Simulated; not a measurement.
# Be5Au, PBEsol: a self-consistent calculation at fixed positions

Program: an electronic-structure code (development build), plane waves with its own PAW datasets. The cell is a known structure type with other elements put in, at an estimated volume, with no exact symmetry. It was generated, and needn't be a real material.

## Input

Lengths are in Å, energies in eV and positions fractional. Keys for the starting density, mixing and convergence are left out.

```yaml
crystal:
  lattice:
    - [0.00932722, 3.06630464, 3.03850882]
    - [2.93767683, 0.01162146, 3.03621458]
    - [2.91787181, 3.04420538, 0.03142647]
  atoms:
    - { symbol: Be, position: [0.604409, 0.66716, 0.607297] }
    - { symbol: Be, position: [0.142468, 0.602846, 0.623068] }
    - { symbol: Be, position: [0.621375, 0.640618, 0.12126] }
    - { symbol: Be, position: [0.632329, 0.111761, 0.636284] }
    - { symbol: Au, position: [0.007331, 0.986453, 0.004403] }
    - { symbol: Be, position: [0.228363, 0.256418, 0.24463] }
kpoints:
  mp_grid: { grid: [5, 5, 5], shift: [0.0, 0.5, 0.5] }
magnetization:
  spin_polarized: false
scf:
  occupations: { method: fermi_dirac }
  lower_state_search: "off"
hamiltonian:
  pseudopotentials: { kind: paw }
  xc: pbesol
basis:
  ecutwfc: 420
```

## Result

- Free energy: -13459.2669 eV per cell, -2243.2112 eV per atom (its zero depends on the PAW datasets)
- Energy extrapolated to zero smearing: -13459.2447 eV per cell
- Valence electrons: 29
- k-points at the start of the run: 63
- Spin: not polarised

Electrons near each atom are the smooth valence density's integral over a sphere (radii in Å: Be 1.31, Au 1.40). The spheres may overlap, only waves up to 11 Å⁻¹ are summed, and the values aren't ionic charges.

| Atom | Electrons |
|---|---|
| Be 1 | 2.61 |
| Be 2 | 2.56 |
| Be 3 | 2.59 |
| Be 4 | 2.58 |
| Au 5 | 18.28 |
| Be 6 | 2.01 |

Long-wave Fourier components of the smooth valence density, as its integral over the cell times exp(-iG·r), in electrons:

| h k l | d, Å | Re | Im |
|---|---|---|---|
| 1 1 1 | 3.480 | 11.7 | -0.31 |
| 1 0 0 | 3.465 | 11.8 | -0.27 |
| 0 1 0 | 3.463 | 12.0 | 1.75 |
| 0 0 1 | 3.432 | 11.7 | 0.07 |
| 1 0 1 | 3.049 | 11.3 | -0.96 |
| 1 1 0 | 3.021 | 10.9 | 0.40 |
| 0 1 1 | 2.923 | 10.9 | 0.67 |
| 2 1 1 | 2.158 | 8.09 | -0.25 |
| 0 1 -1 | 2.134 | 7.87 | 0.81 |
| 1 -1 0 | 2.114 | 7.72 | -0.83 |
| 1 2 1 | 2.111 | 7.76 | 0.77 |
| 1 1 2 | 2.106 | 7.76 | -0.12 |
| 1 0 -1 | 2.091 | 7.66 | -0.10 |
| 2 0 1 | 1.836 | 5.85 | -0.80 |

This state isn't known to be the ground state.
